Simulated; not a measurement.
# CsO9Ba2Nb3, PBE: a self-consistent calculation at fixed positions

Program: an electronic-structure code (development build), plane waves with its own PAW datasets. The cell is a crystal's, with a point defect. It was generated, and needn't be a real material.

## Input

Lengths are in Å, energies in eV and positions fractional. Keys for the starting density, mixing and convergence are left out.

```yaml
crystal:
  lattice:
    - [3.965761, 0.032192, -0.018497]
    - [0.032192, 3.979438, -0.053649]
    - [-0.072468, -0.210183, 16.460936]
  atoms:
    - { symbol: Cs, position: [0.537514, 0.510631, 0.491705] }
    - { symbol: O, position: [0.002153, 0.992325, 0.403571] }
    - { symbol: O, position: [0.988417, 0.479728, 0.26056] }
    - { symbol: O, position: [0.486, 0.028153, 0.269831] }
    - { symbol: O, position: [0.995748, 0.486414, 0.730014] }
    - { symbol: O, position: [0.501142, 0.946557, 0.728579] }
    - { symbol: Ba, position: [0.541144, 0.46193, 0.136805] }
    - { symbol: Ba, position: [0.489885, 0.474431, 0.863724] }
    - { symbol: Nb, position: [0.998033, 0.014794, 0.295733] }
    - { symbol: Nb, position: [0.024884, 0.025604, 0.709065] }
    - { symbol: O, position: [0.965869, 0.036397, 0.123874] }
    - { symbol: O, position: [0.991619, 0.005656, 0.882707] }
    - { symbol: O, position: [0.008701, 0.495074, 0.007719] }
    - { symbol: O, position: [0.468704, 0.990266, 0.999503] }
    - { symbol: Nb, position: [0.014014, 0.98934, 0.004069] }
kpoints:
  mp_grid: { grid: [5, 5, 2], shift: [0.0, 0.5, 0.0] }
magnetization:
  spin_polarized: false
scf:
  occupations: { method: fermi_dirac }
  lower_state_search: "off"
hamiltonian:
  pseudopotentials: { kind: paw }
  xc: pbe
basis:
  ecutwfc: 420
```

## Result

- Free energy: -36349.4484 eV per cell, -2423.2966 eV per atom (its zero depends on the PAW datasets)
- Energy extrapolated to zero smearing: -36349.4040 eV per cell
- Valence electrons: 122
- k-points at the start of the run: 26
- Spin: not polarised

Electrons near each atom are the smooth valence density's integral over a sphere (radii in Å: Cs 1.40, O 0.95, Ba 1.40, Nb 1.40). The spheres may overlap, only waves up to 11 Å⁻¹ are summed, and the values aren't ionic charges.

| Atom | Electrons |
|---|---|
| Cs 1 | 6.69 |
| O 2 | 5.72 |
| O 3 | 5.71 |
| O 4 | 5.71 |
| O 5 | 5.73 |
| O 6 | 5.69 |
| Ba 7 | 7.46 |
| Ba 8 | 7.38 |
| Nb 9 | 12.00 |
| Nb 10 | 11.63 |
| O 11 | 5.71 |
| O 12 | 5.67 |
| O 13 | 5.78 |
| O 14 | 5.83 |
| Nb 15 | 12.31 |

Long-wave Fourier components of the smooth valence density, as its integral over the cell times exp(-iG·r), in electrons:

| h k l | d, Å | Re | Im |
|---|---|---|---|
| 0 0 1 | 16.456 | 22.8 | -4.59 |
| 0 0 2 | 8.228 | -11.6 | 4.85 |
| 0 0 3 | 5.485 | 19.9 | -7.69 |
| 0 0 4 | 4.114 | 25.5 | 4.32 |
| 0 1 0 | 3.978 | 25.7 | -4.69 |
| 1 0 0 | 3.965 | 26.3 | 0.16 |
| 0 1 -1 | 3.890 | 7.73 | 1.26 |
| 1 0 -1 | 3.863 | 2.39 | 2.19 |
| 1 0 1 | 3.847 | 8.22 | -4.34 |
| 0 1 1 | 3.844 | 1.64 | -4.27 |
| 0 1 -2 | 3.619 | -4.28 | -2.01 |
| 1 0 -2 | 3.584 | -7.37 | -3.44 |
| 1 0 2 | 3.560 | -4.15 | 3.00 |
| 0 1 2 | 3.545 | -6.47 | 8.64 |

This state isn't known to be the ground state.
